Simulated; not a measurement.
# Ge3Ni3Gd3, PBE: a self-consistent calculation at fixed positions

Program: an electronic-structure code (development build), plane waves with its own PAW datasets. The cell is a known structure type with other elements put in, at an estimated volume. It was generated, and needn't be a real material.

## Input

Lengths are in Å, energies in eV and positions fractional. Keys for the starting density, mixing and convergence are left out.

```yaml
crystal:
  lattice:
    - [3.47080849, 6.01161721, 0.0]
    - [-3.47080849, 6.01161721, 0.0]
    - [0.0, 0.0, 4.09916524]
  atoms:
    - { symbol: Ge, position: [0.0, 0.0, 0.0] }
    - { symbol: Ni, position: [0.24925, 0.75075, 0.5] }
    - { symbol: Ni, position: [0.75075, 0.0, 0.5] }
    - { symbol: Ni, position: [0.0, 0.24925, 0.5] }
    - { symbol: Gd, position: [0.58268, 0.41732, 0.0] }
    - { symbol: Gd, position: [0.41732, 0.0, 0.0] }
    - { symbol: Gd, position: [0.0, 0.58268, 0.0] }
    - { symbol: Ge, position: [0.3333, 0.3334, 0.5] }
    - { symbol: Ge, position: [0.6667, 0.6666, 0.5] }
kpoints:
  mp_grid: { grid: [3, 3, 5], shift: [0.0, 0.0, 0.0] }
magnetization:
  spin_polarized: true
scf:
  occupations: { method: fermi_dirac }
hamiltonian:
  pseudopotentials: { kind: paw }
  xc: pbe
basis:
  ecutwfc: 420
```

## Result

- Free energy: -58406.5759 eV per cell, -6489.6195 eV per atom (its zero depends on the PAW datasets)
- Energy extrapolated to zero smearing: -58406.4618 eV per cell
- Valence electrons: 150
- k-points at the start of the run: 12
- Spin: collinear
- Total spin moment of the cell: about 21.4 μB

Electrons near each atom are the smooth valence density's integral over a sphere (radii in Å: Ge 1.40, Ni 1.38, Gd 1.40). The spheres may overlap, only waves up to 11 Å⁻¹ are summed, and the values aren't ionic charges. The spin moments are the program's own, from other spheres that don't overlap.

| Atom | Electrons | Spin moment, μB |
|---|---|---|
| Ge 1 | 13.02 | -0.01 |
| Ni 2 | 17.44 | 0.04 |
| Ni 3 | 17.44 | 0.04 |
| Ni 4 | 17.44 | 0.04 |
| Gd 5 | 15.77 | 6.95 |
| Gd 6 | 15.77 | 6.95 |
| Gd 7 | 15.77 | 6.95 |
| Ge 8 | 13.16 | -0.03 |
| Ge 9 | 13.16 | -0.03 |

Long-wave Fourier components of the smooth valence density, as the integral over the cell of the density times exp(-iG·r), in electrons:

| h k l | d, Å | Re | Im |
|---|---|---|---|
| 1 0 0 | 6.012 | 5.53 | 0.00 |
| 1 1 0 | 6.012 | 5.53 | 0.00 |
| 0 1 0 | 6.012 | 5.51 | 0.00 |
| 0 0 1 | 4.099 | -18.5 | 0.00 |
| 2 1 0 | 3.471 | 2.79 | -7.27 |
| 1 2 0 | 3.471 | 2.78 | 7.27 |
| 1 -1 0 | 3.471 | 2.78 | 7.27 |
| 1 0 1 | 3.387 | -2.25 | 0.00 |
| 1 0 -1 | 3.387 | -2.25 | 0.00 |
| 1 1 1 | 3.387 | -2.25 | 0.00 |
| 1 1 -1 | 3.387 | -2.25 | 0.00 |
| 0 1 1 | 3.387 | -2.24 | 0.00 |
| 0 1 -1 | 3.387 | -2.24 | 0.00 |
| 2 0 0 | 3.006 | 7.21 | 0.00 |

This state isn't known to be the ground state.
